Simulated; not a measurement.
# OsCa, PBE: a self-consistent calculation at fixed positions

Program: an electronic-structure code (development build), plane waves with its own PAW datasets. The cell is a known structure type with other elements put in, then strained and with its atoms displaced. It was generated, and needn't be a real material.

## Input

Lengths are in Å, energies in eV and positions fractional. Keys for the starting density, mixing and convergence are left out.

```yaml
crystal:
  lattice:
    - [0.001837, 2.711489, 2.633292]
    - [2.624767, -0.014285, 2.649414]
    - [2.632472, 2.735315, -0.02199]
  atoms:
    - { symbol: Os, position: [0.516124, 0.471908, 0.504304] }
    - { symbol: Ca, position: [0.021892, 0.912419, 0.02541] }
kpoints:
  mp_grid: { grid: [6, 6, 6], shift: [0.5, 0.0, 0.0] }
magnetization:
  spin_polarized: false
scf:
  occupations: { method: fermi_dirac }
  lower_state_search: "off"
hamiltonian:
  pseudopotentials: { kind: paw }
  xc: pbe
basis:
  ecutwfc: 420
```

## Result

- Free energy: -13197.0430 eV per cell, -6598.5215 eV per atom (its zero depends on the PAW datasets)
- Energy extrapolated to zero smearing: -13196.9805 eV per cell
- Valence electrons: 26
- k-points at the start of the run: 108
- Spin: not polarised

Electrons near each atom are the smooth valence density's integral over a sphere (radii in Å: Os 1.40, Ca 1.40). The spheres may overlap, only waves up to 11 Å⁻¹ are summed, and the values aren't ionic charges.

| Atom | Electrons |
|---|---|
| Os 1 | 14.78 |
| Ca 2 | 9.18 |

Long-wave Fourier components of the smooth valence density, as its integral over the cell times exp(-iG·r), in electrons:

| h k l | d, Å | Re | Im |
|---|---|---|---|
| 0 0 1 | 3.102 | -3.63 | -0.67 |
| 0 1 0 | 3.090 | -4.26 | 1.40 |
| 1 1 1 | 3.069 | -3.69 | 1.00 |
| 1 0 0 | 3.066 | -3.52 | 0.15 |
| 1 0 1 | 2.730 | 13.1 | -2.57 |
| 1 1 0 | 2.652 | 12.5 | 2.61 |
| 0 1 1 | 2.628 | 12.4 | 3.06 |
| 0 1 -1 | 1.916 | 7.20 | 3.14 |
| 1 1 2 | 1.897 | 7.93 | 0.40 |
| 1 -1 0 | 1.890 | 6.98 | -3.35 |
| 2 1 1 | 1.889 | 7.87 | 0.13 |
| 1 0 -1 | 1.869 | 7.69 | -0.26 |
| 1 2 1 | 1.865 | 6.61 | 3.29 |
| 1 0 2 | 1.645 | -1.07 | -0.59 |

This state isn't known to be the ground state.
